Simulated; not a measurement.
# C14, r2SCAN: a self-consistent calculation at fixed positions

Program: an electronic-structure code (development build), plane waves with its own PAW datasets. The cell is a known structure type with other elements put in, then strained and with its atoms displaced. It was generated, and needn't be a real material.

## Input

Lengths are in Å, energies in eV and positions fractional. Keys for the starting density, mixing and convergence are left out.

```yaml
crystal:
  lattice:
    - [-0.013393, 3.920697, -0.018647]
    - [5.135526, -1.977391, 0.024439]
    - [0.588534, 0.018536, -4.299259]
  atoms:
    - { symbol: C, position: [0.193955, 0.199245, 0.569367] }
    - { symbol: C, position: [0.99164, 0.796439, 0.941735] }
    - { symbol: C, position: [0.80598, 0.803299, 0.441431] }
    - { symbol: C, position: [0.00571, 0.197595, 0.075529] }
    - { symbol: C, position: [0.819041, 0.448443, 0.703406] }
    - { symbol: C, position: [0.368967, 0.557003, 0.791682] }
    - { symbol: C, position: [0.183599, 0.552597, 0.299705] }
    - { symbol: C, position: [0.630478, 0.4487, 0.202123] }
    - { symbol: C, position: [0.60071, 0.999937, 0.742081] }
    - { symbol: C, position: [0.399982, 0.99983, 0.250922] }
    - { symbol: C, position: [0.414398, 0.231671, 0.928529] }
    - { symbol: C, position: [0.201585, 0.773264, 0.579439] }
    - { symbol: C, position: [0.586771, 0.777607, 0.065289] }
    - { symbol: C, position: [0.804063, 0.220247, 0.430678] }
kpoints:
  mp_grid: { grid: [5, 4, 4], shift: [0.5, 0.0, 0.5] }
magnetization:
  spin_polarized: false
scf:
  occupations: { method: fermi_dirac }
  lower_state_search: "off"
hamiltonian:
  pseudopotentials: { kind: paw }
  xc: r2scan
basis:
  ecutwfc: 500
```

## Result

- Free energy: -3465.4480 eV per cell, -247.5320 eV per atom (its zero depends on the PAW datasets)
- Energy extrapolated to zero smearing: -3465.3836 eV per cell
- Valence electrons: 56
- k-points at the start of the run: 40
- Spin: not polarised

Electrons near each atom are the smooth valence density's integral over a sphere (radii in Å: C 1.06). The spheres may overlap, only waves up to 11 Å⁻¹ are summed, and the values aren't ionic charges.

| Atom | Electrons |
|---|---|
| C 1 | 3.67 |
| C 2 | 3.71 |
| C 3 | 3.62 |
| C 4 | 3.69 |
| C 5 | 3.66 |
| C 6 | 3.72 |
| C 7 | 3.65 |
| C 8 | 3.65 |
| C 9 | 3.83 |
| C 10 | 3.76 |
| C 11 | 4.11 |
| C 12 | 4.13 |
| C 13 | 4.12 |
| C 14 | 4.15 |

Long-wave Fourier components of the smooth valence density, as its integral over the cell times exp(-iG·r), in electrons:

| h k l | d, Å | Re | Im |
|---|---|---|---|
| 0 1 0 | 5.083 | 0.33 | 0.15 |
| 0 0 1 | 4.301 | -0.21 | 0.22 |
| 1 -1 0 | 3.668 | -1.31 | 0.33 |
| 1 0 0 | 3.648 | -1.47 | 0.01 |
| 0 1 1 | 3.522 | -0.53 | -0.03 |
| 0 1 -1 | 3.087 | 0.10 | 0.28 |
| 1 0 1 | 2.863 | -2.11 | -0.18 |
| 1 -1 -1 | 2.846 | 2.80 | -0.23 |
| 1 -1 1 | 2.739 | 4.13 | -0.44 |
| 1 0 -1 | 2.708 | -3.82 | 0.21 |
| 1 -2 0 | 2.574 | -0.47 | 0.41 |
| 1 1 0 | 2.554 | -0.65 | 0.09 |
| 0 2 0 | 2.542 | -3.47 | -0.11 |
| 0 2 1 | 2.328 | -0.31 | 0.04 |

This state isn't known to be the ground state.
